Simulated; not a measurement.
# Sm6In2, PBE: a self-consistent calculation at fixed positions

Program: an electronic-structure code (development build), plane waves with its own PAW datasets. The cell is strained, with displaced atoms. It was generated, and needn't be a real material.

## Input

Lengths are in Å, energies in eV and positions fractional. Keys for the starting density, mixing and convergence are left out.

```yaml
crystal:
  lattice:
    - [9.791801, -0.388228, -0.258069]
    - [-0.194114, 4.694215, -0.116001]
    - [-0.129035, -0.116001, 4.911188]
  atoms:
    - { symbol: Sm, position: [0.000485, 0.512271, 0.485607] }
    - { symbol: Sm, position: [0.502324, 0.493528, 0.47637] }
    - { symbol: Sm, position: [0.246903, 0.978431, 0.462618] }
    - { symbol: Sm, position: [0.75106, 0.99806, 0.48969] }
    - { symbol: Sm, position: [0.255856, 0.536224, 0.969751] }
    - { symbol: Sm, position: [0.76841, 0.469616, 0.946624] }
    - { symbol: In, position: [0.008052, 0.012686, 0.989035] }
    - { symbol: In, position: [0.468302, 0.011238, 0.995041] }
kpoints:
  mp_grid: { grid: [2, 4, 4], shift: [0.0, 0.5, 0.5] }
magnetization:
  spin_polarized: false
scf:
  occupations: { method: fermi_dirac }
  lower_state_search: "off"
hamiltonian:
  pseudopotentials: { kind: paw }
  xc: pbe
basis:
  ecutwfc: 420
```

## Result

- Free energy: -60638.0424 eV per cell, -7579.7553 eV per atom (its zero depends on the PAW datasets)
- Energy extrapolated to zero smearing: -60635.9776 eV per cell
- Valence electrons: 122
- k-points at the start of the run: 16
- Spin: not polarised

Electrons near each atom are the smooth valence density's integral over a sphere (radii in Å: Sm 1.40, In 1.40). The spheres may overlap, only waves up to 11 Å⁻¹ are summed, and the values aren't ionic charges.

| Atom | Electrons |
|---|---|
| Sm 1 | 13.82 |
| Sm 2 | 13.78 |
| Sm 3 | 13.85 |
| Sm 4 | 13.82 |
| Sm 5 | 13.85 |
| Sm 6 | 13.81 |
| In 7 | 11.57 |
| In 8 | 11.59 |

Long-wave Fourier components of the smooth valence density, as its integral over the cell times exp(-iG·r), in electrons:

| h k l | d, Å | Re | Im |
|---|---|---|---|
| 1 0 0 | 9.756 | 1.80 | -2.97 |
| 0 0 1 | 4.901 | -4.15 | 0.83 |
| 2 0 0 | 4.878 | -4.26 | 5.99 |
| 0 1 0 | 4.678 | -3.22 | 1.12 |
| 1 0 -1 | 4.481 | 4.15 | -4.81 |
| 1 -1 0 | 4.362 | -6.52 | -3.44 |
| 1 0 1 | 4.285 | -2.83 | -2.03 |
| 1 1 0 | 4.088 | 5.49 | -1.52 |
| 2 0 -1 | 3.558 | -1.38 | 9.66 |
| 2 -1 0 | 3.526 | -4.44 | 2.38 |
| 0 1 -1 | 3.475 | -1.87 | 2.06 |
| 2 0 1 | 3.365 | -3.33 | 2.22 |
| 0 1 1 | 3.300 | -0.56 | -7.01 |
| 1 -1 1 | 3.296 | -3.66 | -1.68 |

This state isn't known to be the ground state.
